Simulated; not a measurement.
# GeRu2Se3Cd, a composed functional: a self-consistent calculation at fixed positions

Program: an electronic-structure code (development build), plane waves with its own PAW datasets. The cell is a crystal's, with a point defect. It was generated, and needn't be a real material.

## Input

Lengths are in Å, energies in eV and positions fractional. Keys for the starting density, mixing and convergence are left out.

```yaml
crystal:
  lattice:
    - [-0.004048, 5.913883, -0.137804]
    - [5.873625, -0.004048, -0.013541]
    - [2.947807, 3.08741, -5.645917]
  atoms:
    - { symbol: Ge, position: [0.51342, 0.50881, 0.993877] }
    - { symbol: Ru, position: [0.266219, 0.73317, 0.492907] }
    - { symbol: Ru, position: [0.76139, 0.252297, 0.467979] }
    - { symbol: Se, position: [0.412576, 0.387911, 0.726756] }
    - { symbol: Se, position: [0.847641, 0.858091, 0.740515] }
    - { symbol: Se, position: [0.150862, 0.601444, 0.272774] }
    - { symbol: Cd, position: [0.986394, 0.979295, 0.03392] }
kpoints:
  mp_grid: { grid: [4, 4, 3], shift: [0.0, 0.0, 0.0] }
magnetization:
  spin_polarized: false
scf:
  occupations: { method: fermi_dirac }
  lower_state_search: "off"
hamiltonian:
  pseudopotentials: { kind: paw }
  xc: { exchange: { rpw86: 0.12, pbe: 0.88 }, correlation: lda }
basis:
  ecutwfc: 420
```

## Result

- Free energy: -41046.6168 eV per cell, -5863.8024 eV per atom (its zero depends on the PAW datasets)
- Energy extrapolated to zero smearing: -41046.5167 eV per cell
- Valence electrons: 114
- k-points at the start of the run: 26
- Spin: not polarised

Electrons near each atom are the smooth valence density's integral over a sphere (radii in Å: Ge 1.40, Ru 1.40, Se 1.40, Cd 1.40). The spheres may overlap, only waves up to 11 Å⁻¹ are summed, and the values aren't ionic charges.

| Atom | Electrons |
|---|---|
| Ge 1 | 12.99 |
| Ru 2 | 15.00 |
| Ru 3 | 14.93 |
| Se 4 | 15.14 |
| Se 5 | 15.17 |
| Se 6 | 15.27 |
| Cd 7 | 18.65 |

Long-wave Fourier components of the smooth valence density, as its integral over the cell times exp(-iG·r), in electrons:

| h k l | d, Å | Re | Im |
|---|---|---|---|
| 0 0 1 | 5.566 | -2.62 | 7.46 |
| 1 0 1 | 5.324 | -7.74 | -11.2 |
| 0 1 1 | 5.205 | 13.6 | 7.36 |
| 0 1 0 | 5.185 | -9.58 | 12.8 |
| 1 0 0 | 5.120 | 8.94 | -4.52 |
| 1 -1 0 | 4.169 | 16.4 | 4.96 |
| 1 1 1 | 4.162 | -9.20 | -7.16 |
| 1 1 2 | 3.393 | 46.1 | -33.2 |
| 1 -1 1 | 3.385 | 49.1 | 29.9 |
| 1 -1 -1 | 3.290 | 39.2 | -37.5 |
| 1 1 0 | 3.276 | 45.2 | 34.4 |
| 1 0 2 | 3.211 | -1.71 | 3.95 |
| 0 1 2 | 3.144 | 12.0 | -12.7 |
| 0 1 -1 | 3.130 | 3.10 | -2.48 |

This state isn't known to be the ground state.
